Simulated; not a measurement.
# Ce2Fe10, PBE: a self-consistent calculation at fixed positions

Program: an electronic-structure code (development build), plane waves with its own PAW datasets. The cell is a slab in vacuum. It was generated, and needn't be a real material.

## Input

Lengths are in Å, energies in eV and positions fractional. Keys for the starting density, mixing and convergence are left out.

```yaml
crystal:
  lattice:
    - [3.891761, 0.0, 0.0]
    - [0.255279, 4.839531, 0.0]
    - [0.0, 0.0, 18.337215]
  atoms:
    - { symbol: Ce, position: [0.025613, 0.318087, 0.138897] }
    - { symbol: Ce, position: [0.015685, 0.815781, 0.364863] }
    - { symbol: Fe, position: [0.015765, 0.803055, 0.209057] }
    - { symbol: Fe, position: [0.06105, 0.298377, 0.447484] }
    - { symbol: Fe, position: [0.010424, 0.8216, 0.058808] }
    - { symbol: Fe, position: [0.062778, 0.268964, 0.29501] }
    - { symbol: Fe, position: [0.497799, 0.532655, 0.022896] }
    - { symbol: Fe, position: [0.526227, 0.046128, 0.249411] }
    - { symbol: Fe, position: [0.516191, 0.801487, 0.13324] }
    - { symbol: Fe, position: [0.526049, 0.325397, 0.371199] }
    - { symbol: Fe, position: [0.512981, 0.013587, 0.029231] }
    - { symbol: Fe, position: [0.554012, 0.543008, 0.25043] }
kpoints:
  mp_grid: { grid: [5, 4, 1], shift: [0.5, 0.5, 0.0] }
magnetization:
  spin_polarized: false
scf:
  occupations: { method: fermi_dirac }
  lower_state_search: "off"
hamiltonian:
  pseudopotentials: { kind: paw }
  xc: pbe
basis:
  ecutwfc: 420
```

## Result

- Free energy: -57947.4631 eV per cell, -4828.9553 eV per atom (its zero depends on the PAW datasets)
- Energy extrapolated to zero smearing: -57946.9513 eV per cell
- Valence electrons: 184
- k-points at the start of the run: 10
- Spin: not polarised

Electrons near each atom are the smooth valence density's integral over a sphere (radii in Å: Ce 1.40, Fe 1.40). The spheres may overlap, only waves up to 11 Å⁻¹ are summed, and the values aren't ionic charges.

| Atom | Electrons |
|---|---|
| Ce 1 | 9.54 |
| Ce 2 | 9.52 |
| Fe 3 | 16.24 |
| Fe 4 | 15.44 |
| Fe 5 | 16.20 |
| Fe 6 | 16.26 |
| Fe 7 | 15.63 |
| Fe 8 | 16.24 |
| Fe 9 | 16.39 |
| Fe 10 | 15.92 |
| Fe 11 | 16.06 |
| Fe 12 | 16.11 |

Long-wave Fourier components of the smooth valence density, as its integral over the cell times exp(-iG·r), in electrons:

| h k l | d, Å | Re | Im |
|---|---|---|---|
| 0 0 1 | 18.337 | 30.1 | -119 |
| 0 0 2 | 9.169 | -10.2 | -10.0 |
| 0 0 3 | 6.112 | 23.9 | -17.8 |
| 0 1 0 | 4.840 | 2.93 | 0.90 |
| 0 1 1 | 4.679 | 14.7 | 38.0 |
| 0 1 -1 | 4.679 | 14.1 | 43.3 |
| 0 0 4 | 4.584 | 24.6 | -15.5 |
| 0 1 2 | 4.280 | 39.9 | -14.6 |
| 0 1 -2 | 4.280 | -42.6 | 15.6 |
| 1 0 0 | 3.886 | -13.6 | -2.92 |
| 1 0 1 | 3.802 | -24.4 | 10.5 |
| 1 0 -1 | 3.802 | -24.3 | -0.90 |
| 0 1 3 | 3.794 | -3.02 | -13.2 |
| 0 1 -3 | 3.794 | -3.99 | -13.4 |

This state isn't known to be the ground state.
